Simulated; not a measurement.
# TaCoN2, PBEsol +U with spin-orbit coupling: a self-consistent calculation at fixed positions

Program: an electronic-structure code (development build), plane waves with its own PAW datasets. The cell is a known structure type with other elements put in, at an estimated volume. It was generated, and needn't be a real material.

## Input

Lengths are in Å, energies in eV and positions fractional. Keys for the starting density, mixing and convergence are left out.

```yaml
crystal:
  lattice:
    - [3.093406, 0.0, 0.0]
    - [-1.546703, 2.678972, 0.0]
    - [0.0, -1.785978, 5.73372]
  atoms:
    - { symbol: Ta, position: [0.5, 0.0, 0.5] }
    - { symbol: Co, position: [0.0, 0.0, 0.0], spin: 3, spin_axis: [0.0, -0.29739, 0.95475] }
    - { symbol: "N", position: [0.119, 0.238, 0.357] }
    - { symbol: "N", position: [0.881, 0.762, 0.643] }
kpoints:
  mp_grid: { grid: [7, 7, 3], shift: [0.0, 0.5, 0.0] }
magnetization:
  noncollinear: true
  spin_orbit: true
scf:
  occupations: { method: fermi_dirac }
hamiltonian:
  pseudopotentials: { kind: paw_fr }
  xc: pbesol
  hubbard:
    projectors: all-electron-ortho-atomic
    sites: [{ species: Co, l: d, u: 4.18, j: 0.98 }]
basis:
  ecutwfc: 420
```

## Result

- Free energy: -15677.9537 eV per cell, -3919.4884 eV per atom (its zero depends on the PAW datasets)
- Energy extrapolated to zero smearing: -15677.9501 eV per cell
- Valence electrons: 40
- k-points at the start of the run: 44
- Spin: spinor wavefunctions
- Total spin moment of the cell: about (0.0, -1.6, 0.0) μB

Electrons near each atom are the smooth valence density's integral over a sphere (radii in Å: Ta 1.40, Co 1.39, N 1.02). The spheres may overlap, only waves up to 11 Å⁻¹ are summed, and the values aren't ionic charges. The spin moments are the program's own, under a smooth weight round each atom that overlaps its neighbours', so an atom can show some of a neighbour's spin and they needn't add up to the total.

| Atom | Electrons | Spin moment (x, y, z), μB |
|---|---|---|
| Ta 1 | 12.50 | 0.00, 0.01, 0.00 |
| Co 2 | 16.32 | 0.00, -1.46, 0.00 |
| N 3 | 5.28 | 0.00, -0.06, 0.00 |
| N 4 | 5.28 | 0.00, -0.06, 0.00 |

Eigenvalues of the Hubbard occupation matrices (spin and orbital together):

- Co 2 3d: 0.04 0.04 0.78 0.86 0.98 0.98 0.99 0.99 0.99 0.99

Long-wave Fourier components of the smooth valence density, as its integral over the cell times exp(-iG·r), in electrons:

| h k l | d, Å | Re | Im |
|---|---|---|---|
| 0 0 1 | 5.734 | -0.68 | 0.00 |
| 0 0 2 | 2.867 | 17.0 | 0.00 |
| 0 1 -1 | 2.647 | 10.7 | 0.00 |
| 1 0 0 | 2.647 | 10.7 | 0.00 |
| 1 -1 0 | 2.647 | 10.7 | 0.00 |
| 0 1 0 | 2.558 | 17.2 | 0.00 |
| 1 0 -1 | 2.558 | 17.2 | 0.00 |
| 1 -1 1 | 2.558 | 17.2 | 0.00 |
| 0 1 -2 | 2.274 | 9.93 | 0.00 |
| 1 0 1 | 2.274 | 9.93 | 0.00 |
| 1 -1 -1 | 2.274 | 9.93 | 0.00 |
| 0 1 1 | 2.114 | 2.23 | 0.00 |
| 1 0 -2 | 2.114 | 2.23 | 0.00 |
| 1 -1 2 | 2.114 | 2.23 | 0.00 |

This state isn't known to be the ground state.
